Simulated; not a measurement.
# Ba2As4Li4, r2SCAN: a self-consistent calculation at fixed positions

Program: an electronic-structure code (development build), plane waves with its own PAW datasets. The cell is a crystal's, with a point defect. It was generated, and needn't be a real material.

## Input

Lengths are in Å, energies in eV and positions fractional. Keys for the starting density, mixing and convergence are left out.

```yaml
crystal:
  lattice:
    - [-0.036595, 7.075198, -0.035054]
    - [4.759397, -0.023994, -0.040041]
    - [2.427987, 3.563822, -7.761925]
  atoms:
    - { symbol: Ba, position: [0.013956, 0.006777, 0.990947] }
    - { symbol: Ba, position: [0.374624, 0.869419, 0.245153] }
    - { symbol: As, position: [0.682557, 0.497777, 0.99332] }
    - { symbol: As, position: [0.32543, 0.499814, 0.99848] }
    - { symbol: As, position: [0.198928, 0.208645, 0.575219] }
    - { symbol: As, position: [0.791319, 0.779802, 0.426495] }
    - { symbol: Li, position: [0.614374, 0.321527, 0.373244] }
    - { symbol: Li, position: [0.010073, 0.343211, 0.360958] }
    - { symbol: Li, position: [0.365034, 0.652867, 0.654965] }
    - { symbol: Li, position: [0.977769, 0.690887, 0.642901] }
kpoints:
  mp_grid: { grid: [3, 4, 3], shift: [0.5, 0.0, 0.0] }
magnetization:
  spin_polarized: false
scf:
  occupations: { method: fermi_dirac, width: 0.0226 }
  lower_state_search: "off"
hamiltonian:
  pseudopotentials: { kind: paw }
  xc: r2scan
basis:
  ecutwfc: 500
```

## Result

- Free energy: -32215.4350 eV per cell, -3221.5435 eV per atom (its zero depends on the PAW datasets)
- Energy extrapolated to zero smearing: -32215.4256 eV per cell
- Valence electrons: 92
- k-points at the start of the run: 19
- Spin: not polarised

Electrons near each atom are the smooth valence density's integral over a sphere (radii in Å: Ba 1.40, As 1.40, Li 1.40). The spheres may overlap, only waves up to 11 Å⁻¹ are summed, and the values aren't ionic charges.

| Atom | Electrons |
|---|---|
| Ba 1 | 7.38 |
| Ba 2 | 7.39 |
| As 3 | 13.99 |
| As 4 | 14.04 |
| As 5 | 14.03 |
| As 6 | 13.95 |
| Li 7 | 2.59 |
| Li 8 | 2.65 |
| Li 9 | 2.52 |
| Li 10 | 2.60 |

Long-wave Fourier components of the smooth valence density, as its integral over the cell times exp(-iG·r), in electrons:

| h k l | d, Å | Re | Im |
|---|---|---|---|
| 0 0 1 | 7.723 | 4.52 | -6.50 |
| 1 0 1 | 6.457 | -4.00 | 4.80 |
| 1 0 0 | 6.408 | -0.38 | -5.47 |
| 0 1 1 | 4.570 | -11.7 | -4.12 |
| 0 1 0 | 4.526 | -13.6 | 4.00 |
| 1 0 2 | 4.183 | -19.5 | 3.85 |
| 1 0 -1 | 4.143 | -20.4 | -4.92 |
| 1 -1 0 | 3.968 | 31.2 | -0.73 |
| 1 1 1 | 3.930 | 31.2 | 0.85 |
| 0 0 2 | 3.862 | 35.3 | 1.44 |
| 1 -1 -1 | 3.542 | -4.22 | -5.38 |
| 2 0 1 | 3.537 | 11.0 | 0.89 |
| 1 1 2 | 3.531 | -4.02 | 3.20 |
| 0 1 2 | 3.525 | -27.5 | -5.61 |

This state isn't known to be the ground state.
